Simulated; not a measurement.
# In2Se4Tl2, r2SCAN: a self-consistent calculation at fixed positions

Program: an electronic-structure code (development build), plane waves with its own PAW datasets. The cell is a slab in vacuum. It was generated, and needn't be a real material.

## Input

Lengths are in Å, energies in eV and positions fractional. Keys for the starting density, mixing and convergence are left out.

```yaml
crystal:
  lattice:
    - [6.946545, 0.0, 0.0]
    - [-2.861492, -6.057171, 0.0]
    - [0.0, 0.0, 20.64728185]
  atoms:
    - { symbol: In, position: [0.837586, 0.719025, 0.58803566] }
    - { symbol: In, position: [0.327748, 0.213954, 0.58832354] }
    - { symbol: Se, position: [0.091449, 0.935799, 0.41167647] }
    - { symbol: Se, position: [0.912133, 0.139207, 0.58425284] }
    - { symbol: Se, position: [0.58273, 0.4465, 0.49332539] }
    - { symbol: Se, position: [0.25301, 0.787386, 0.58619615] }
    - { symbol: Tl, position: [0.081528, 0.427535, 0.45057198] }
    - { symbol: Tl, position: [0.585685, 0.927124, 0.45513161] }
kpoints:
  mp_grid: { grid: [3, 3, 1], shift: [0.0, 0.5, 0.0] }
magnetization:
  spin_polarized: false
scf:
  occupations: { method: fermi_dirac }
  lower_state_search: "off"
hamiltonian:
  pseudopotentials: { kind: paw }
  xc: r2scan
efield:
  axis: 3
  dipole_correction: true
basis:
  ecutwfc: 500
```

## Result

- Free energy: -56054.0150 eV per cell, -7006.7519 eV per atom (its zero depends on the PAW datasets)
- Energy extrapolated to zero smearing: -56053.8952 eV per cell
- Valence electrons: 116
- k-points at the start of the run: 5
- Spin: not polarised

Electrons near each atom are the smooth valence density's integral over a sphere (radii in Å: In 1.40, Se 1.40, Tl 1.40). The spheres may overlap, only waves up to 11 Å⁻¹ are summed, and the values aren't ionic charges.

| Atom | Electrons |
|---|---|
| In 1 | 11.30 |
| In 2 | 11.31 |
| Se 3 | 14.71 |
| Se 4 | 14.93 |
| Se 5 | 14.89 |
| Se 6 | 14.90 |
| Tl 7 | 11.11 |
| Tl 8 | 11.12 |

Long-wave Fourier components of the smooth valence density, as its integral over the cell times exp(-iG·r), in electrons:

| h k l | d, Å | Re | Im |
|---|---|---|---|
| 0 0 1 | 20.647 | -103 | 13.1 |
| 0 0 2 | 10.324 | 68.0 | -20.2 |
| 0 0 3 | 6.882 | -24.3 | 18.2 |
| 1 0 0 | 6.281 | 12.6 | -7.82 |
| 0 1 0 | 6.057 | 12.9 | 4.07 |
| 1 0 1 | 6.009 | -8.96 | 5.60 |
| 1 0 -1 | 6.009 | -8.72 | 5.24 |
| 0 1 1 | 5.812 | -8.00 | -2.34 |
| 0 1 -1 | 5.812 | -10.0 | -3.10 |
| 1 -1 0 | 5.759 | 9.75 | -8.42 |
| 1 -1 1 | 5.547 | -8.14 | 7.64 |
| 1 -1 -1 | 5.547 | -8.53 | 5.82 |
| 1 0 2 | 5.366 | -0.94 | 0.21 |
| 1 0 -2 | 5.366 | -1.15 | 1.42 |

This state isn't known to be the ground state.
